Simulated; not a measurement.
# PK, HSE06: a self-consistent calculation at fixed positions

Program: an electronic-structure code (development build), plane waves with its own PAW datasets. The system is an isolated atom, molecule or cluster in a periodic box.

## Input

Lengths are in Å, energies in eV and positions fractional. Keys for the starting density, mixing and convergence are left out.

```yaml
crystal:
  lattice:
    - [10.975614, 0.0, 0.0]
    - [0.0, 10.975614, 0.0]
    - [0.0, 0.0, 10.975614]
  atoms:
    - { symbol: P, position: [0.5, 0.5, 0.380456479], spin: 1.0 }
    - { symbol: K, position: [0.5, 0.5, 0.619543521], spin: 1.0 }
kpoints:
  mp_grid: { grid: [1, 1, 1], shift: [0, 0, 0] }
magnetization:
  spin_polarized: true
scf:
  occupations: { method: gaussian, width: 0.0933 }
hamiltonian:
  pseudopotentials: { kind: paw }
  xc: hse06
basis:
  ecutwfc: 420
```

## Result

- Free energy: -2291.6891 eV per cell, -1145.8445 eV per atom (its zero depends on the PAW datasets)
- Valence electrons: 14
- k-points at the start of the run: 1
- Spin: collinear
- Total spin moment of the cell: about 2.0 μB

Electrons near each atom are the smooth valence density's integral over a sphere (radii in Å: P 1.39, K 1.40). The spheres may overlap, only waves up to 11 Å⁻¹ are summed, and the values aren't ionic charges. The spin moments are the program's own, from other spheres that don't overlap.

| Atom | Electrons | Spin moment, μB |
|---|---|---|
| P 1 | 4.03 | 0.96 |
| K 2 | 7.91 | 0.01 |

Long-wave Fourier components of the smooth valence density, as its integral over the cell times exp(-iG·r), in electrons:

| h k l | d, Å | Re | Im |
|---|---|---|---|
| 0 0 1 | 10.976 | -9.60 | 1.94 |
| 0 1 0 | 10.976 | -13.2 | 0.00 |
| 1 0 0 | 10.976 | -13.2 | 0.00 |
| 0 1 1 | 7.761 | 9.05 | -2.04 |
| 0 1 -1 | 7.761 | 9.05 | 2.04 |
| 1 0 1 | 7.761 | 9.05 | -2.04 |
| 1 0 -1 | 7.761 | 9.05 | 2.04 |
| 1 1 0 | 7.761 | 12.4 | 0.00 |
| 1 -1 0 | 7.761 | 12.4 | 0.00 |
| 1 1 1 | 6.337 | -8.54 | 2.12 |
| 1 1 -1 | 6.337 | -8.54 | -2.12 |
| 1 -1 1 | 6.337 | -8.54 | 2.12 |
| 1 -1 -1 | 6.337 | -8.54 | -2.12 |
| 0 0 2 | 5.488 | 0.84 | -3.29 |

This state isn't known to be the ground state.
